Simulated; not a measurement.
# O10RbNb3Sr2, a composed functional: a self-consistent calculation at fixed positions

Program: an electronic-structure code (development build), plane waves with its own PAW datasets. The cell is strained, with displaced atoms. It was generated, and needn't be a real material.

## Input

Lengths are in Å, energies in eV and positions fractional. Keys for the starting density, mixing and convergence are left out.

```yaml
crystal:
  lattice:
    - [3.94767439, 0.05853957, 0.00775905]
    - [0.05853957, 3.87728, 0.04522883]
    - [0.03042534, 0.17735454, 15.38579292]
  atoms:
    - { symbol: O, position: [0.01233984, 0.49966193, 0.26315504] }
    - { symbol: O, position: [0.50623196, 0.01266227, 0.26532691] }
    - { symbol: O, position: [0.99507318, 0.51306918, 0.73504034] }
    - { symbol: O, position: [0.50673822, 0.00907248, 0.73692232] }
    - { symbol: O, position: [0.9862809, 0.99196536, 0.39909962] }
    - { symbol: O, position: [0.00688664, 0.99116717, 0.60076181] }
    - { symbol: Rb, position: [0.50076061, 0.48626091, 0.50075127] }
    - { symbol: O, position: [0.00447001, 0.49524412, 0.00456443] }
    - { symbol: O, position: [0.48945963, 0.00650523, 0.99962483] }
    - { symbol: Nb, position: [0.9902975, 0.98970782, 0.00509969] }
    - { symbol: Nb, position: [0.01810019, 3.835e-05, 0.28989602] }
    - { symbol: Nb, position: [0.9906465, 0.98260572, 0.7103484] }
    - { symbol: Sr, position: [0.5128357, 0.49875069, 0.14458961] }
    - { symbol: Sr, position: [0.51200912, 0.50084901, 0.85460642] }
    - { symbol: O, position: [0.01265468, 0.99132111, 0.1317997] }
    - { symbol: O, position: [0.01633432, 0.99804907, 0.86965991] }
kpoints:
  mp_grid: { grid: [5, 5, 2], shift: [0.0, 0.5, 0.5] }
magnetization:
  spin_polarized: false
scf:
  occupations: { method: cold, width: 0.2099 }
  lower_state_search: "off"
hamiltonian:
  pseudopotentials: { kind: paw }
  xc: { exchange: { rpw86: 0.89, rpbe: 0.11 }, correlation: pbe }
basis:
  ecutwfc: 420
```

## Result

- Free energy: -29970.8810 eV per cell, -1873.1801 eV per atom (its zero depends on the PAW datasets)
- Energy extrapolated to zero smearing: -29970.8810 eV per cell
- Valence electrons: 128
- k-points at the start of the run: 25
- Spin: not polarised

Electrons near each atom are the smooth valence density's integral over a sphere (radii in Å: O 0.95, Rb 1.40, Nb 1.40, Sr 1.40). The spheres may overlap, only waves up to 11 Å⁻¹ are summed, and the values aren't ionic charges.

| Atom | Electrons |
|---|---|
| O 1 | 5.80 |
| O 2 | 5.78 |
| O 3 | 5.83 |
| O 4 | 5.78 |
| O 5 | 5.83 |
| O 6 | 5.83 |
| Rb 7 | 7.43 |
| O 8 | 5.84 |
| O 9 | 5.80 |
| Nb 10 | 12.17 |
| Nb 11 | 12.52 |
| Nb 12 | 12.61 |
| Sr 13 | 8.04 |
| Sr 14 | 8.03 |
| O 15 | 5.73 |
| O 16 | 5.67 |

Long-wave Fourier components of the smooth valence density, as its integral over the cell times exp(-iG·r), in electrons:

| h k l | d, Å | Re | Im |
|---|---|---|---|
| 0 0 1 | 15.383 | 17.7 | -0.50 |
| 0 0 2 | 7.691 | -14.0 | -1.03 |
| 0 0 3 | 5.128 | 15.1 | -1.27 |
| 1 0 0 | 3.946 | 28.3 | 0.01 |
| 0 1 0 | 3.875 | 28.2 | 1.22 |
| 0 0 4 | 3.846 | 22.9 | -1.73 |
| 1 0 1 | 3.826 | -0.43 | -0.61 |
| 1 0 -1 | 3.819 | 2.45 | 0.28 |
| 0 1 1 | 3.779 | -0.38 | 0.08 |
| 0 1 -1 | 3.737 | 2.26 | 0.36 |
| 1 0 2 | 3.516 | -5.48 | -0.86 |
| 1 0 -2 | 3.506 | -6.01 | 1.14 |
| 0 1 2 | 3.493 | -5.03 | -0.42 |
| 0 1 -2 | 3.429 | -6.30 | -0.80 |

This state isn't known to be the ground state.
